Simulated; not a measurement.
# Ir2Se2, r2SCAN with spin-orbit coupling: a self-consistent calculation at fixed positions

Program: an electronic-structure code (development build), plane waves with its own PAW datasets. The cell is a known structure type with other elements put in, then strained and with its atoms displaced. It was generated, and needn't be a real material.

## Input

Lengths are in Å, energies in eV and positions fractional. Keys for the starting density, mixing and convergence are left out.

```yaml
crystal:
  lattice:
    - [1.791795, 3.110865, -0.008761]
    - [-1.789431, 3.1095, 0.000736]
    - [-0.013869, -0.006767, 5.227837]
  atoms:
    - { symbol: Ir, position: [0.007366, 0.997861, 0.015721] }
    - { symbol: Ir, position: [0.009916, 0.00239, 0.49421] }
    - { symbol: Se, position: [0.354814, 0.310574, 0.256879] }
    - { symbol: Se, position: [0.6705, 0.669662, 0.734427] }
kpoints:
  mp_grid: { grid: [6, 6, 4], shift: [0.0, 0.0, 0.0] }
magnetization:
  noncollinear: true
  spin_orbit: true
scf:
  occupations: { method: fermi_dirac }
hamiltonian:
  pseudopotentials: { kind: paw_fr }
  xc: r2scan
basis:
  ecutwfc: 500
```

## Result

- Free energy: -34794.9603 eV per cell, -8698.7401 eV per atom (its zero depends on the PAW datasets)
- Energy extrapolated to zero smearing: -34794.9290 eV per cell
- Valence electrons: 66
- k-points at the start of the run: 76
- Spin: spinor wavefunctions, with every site's spin moment under 0.01 μB

Electrons near each atom are the smooth valence density's integral over a sphere (radii in Å: Ir 1.40, Se 1.40). The spheres may overlap, only waves up to 11 Å⁻¹ are summed, and the values aren't ionic charges.

| Atom | Electrons |
|---|---|
| Ir 1 | 16.58 |
| Ir 2 | 16.73 |
| Se 3 | 15.95 |
| Se 4 | 15.73 |

Long-wave Fourier components of the smooth valence density, as its integral over the cell times exp(-iG·r), in electrons:

| h k l | d, Å | Re | Im |
|---|---|---|---|
| 0 0 1 | 5.228 | -1.99 | -1.96 |
| 1 1 0 | 3.110 | 9.10 | -0.95 |
| 1 0 0 | 3.105 | 8.57 | -0.15 |
| 0 1 0 | 3.103 | 11.2 | -0.61 |
| 1 0 -1 | 2.676 | 17.5 | -0.50 |
| 1 1 -1 | 2.676 | -16.3 | 2.35 |
| 0 1 1 | 2.672 | -17.4 | -2.52 |
| 1 1 1 | 2.670 | 17.7 | -0.65 |
| 0 1 -1 | 2.664 | 18.6 | 2.12 |
| 1 0 1 | 2.663 | -16.0 | -0.23 |
| 0 0 2 | 2.614 | -2.25 | -2.16 |
| 1 0 -2 | 2.005 | 18.0 | -0.77 |
| 1 1 -2 | 2.004 | 21.3 | -0.63 |
| 0 1 2 | 2.002 | 19.9 | 0.25 |

This state isn't known to be the ground state.
